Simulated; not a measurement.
# K4RbP2, r2SCAN: a self-consistent calculation at fixed positions

Program: an electronic-structure code (development build), plane waves with its own PAW datasets. The cell is a known structure type with other elements put in, at an estimated volume. It was generated, and needn't be a real material.

## Input

Lengths are in Å, energies in eV and positions fractional. Keys for the starting density, mixing and convergence are left out.

```yaml
crystal:
  lattice:
    - [5.912128, 0.0, 0.0]
    - [-2.956064, 5.120053, 0.0]
    - [-2.956064, 1.706684, 9.424861]
  atoms:
    - { symbol: K, position: [0.20859, 0.79141, 0.62577] }
    - { symbol: K, position: [0.79141, 0.20859, 0.37423] }
    - { symbol: K, position: [0.39171, 0.60829, 0.17513] }
    - { symbol: K, position: [0.60829, 0.39171, 0.82487] }
    - { symbol: Rb, position: [0.0, 0.0, 0.0] }
    - { symbol: P, position: [0.0892, 0.9108, 0.2676] }
    - { symbol: P, position: [0.9108, 0.0892, 0.7324] }
kpoints:
  mp_grid: { grid: [4, 4, 2], shift: [0.0, 0.0, 0.0] }
magnetization:
  spin_polarized: false
scf:
  occupations: { method: cold, width: 0.0139 }
  lower_state_search: "off"
hamiltonian:
  pseudopotentials: { kind: paw }
  xc: r2scan
basis:
  ecutwfc: 500
```

## Result

- Free energy: -10965.7589 eV per cell, -1566.5370 eV per atom (its zero depends on the PAW datasets)
- Energy extrapolated to zero smearing: -10965.7588 eV per cell
- Valence electrons: 55
- k-points at the start of the run: 14
- Spin: not polarised

Electrons near each atom are the smooth valence density's integral over a sphere (radii in Å: K 1.40, Rb 1.40, P 1.39). The spheres may overlap, only waves up to 11 Å⁻¹ are summed, and the values aren't ionic charges.

| Atom | Electrons |
|---|---|
| K 1 | 7.82 |
| K 2 | 7.82 |
| K 3 | 7.82 |
| K 4 | 7.82 |
| Rb 5 | 7.70 |
| P 6 | 4.29 |
| P 7 | 4.29 |

Long-wave Fourier components of the smooth valence density, as its integral over the cell times exp(-iG·r), in electrons:

| h k l | d, Å | Re | Im |
|---|---|---|---|
| 0 0 1 | 9.425 | 2.81 | 0.00 |
| 1 0 0 | 5.038 | 5.81 | 0.00 |
| 0 1 0 | 5.038 | 5.81 | 0.00 |
| 1 -1 -1 | 5.038 | 5.81 | 0.00 |
| 0 1 1 | 4.814 | 0.52 | 0.00 |
| 1 0 -1 | 4.814 | 0.52 | 0.00 |
| 1 -1 0 | 4.814 | 0.53 | 0.00 |
| 0 0 2 | 4.712 | -9.31 | 0.00 |
| 1 0 1 | 4.147 | -3.29 | 0.00 |
| 0 1 -1 | 4.147 | -3.29 | 0.00 |
| 1 -1 -2 | 4.147 | -3.29 | 0.00 |
| 1 0 -2 | 3.796 | 23.2 | 0.00 |
| 0 1 2 | 3.796 | 23.2 | 0.00 |
| 1 -1 1 | 3.796 | 23.2 | 0.00 |

This state isn't known to be the ground state.
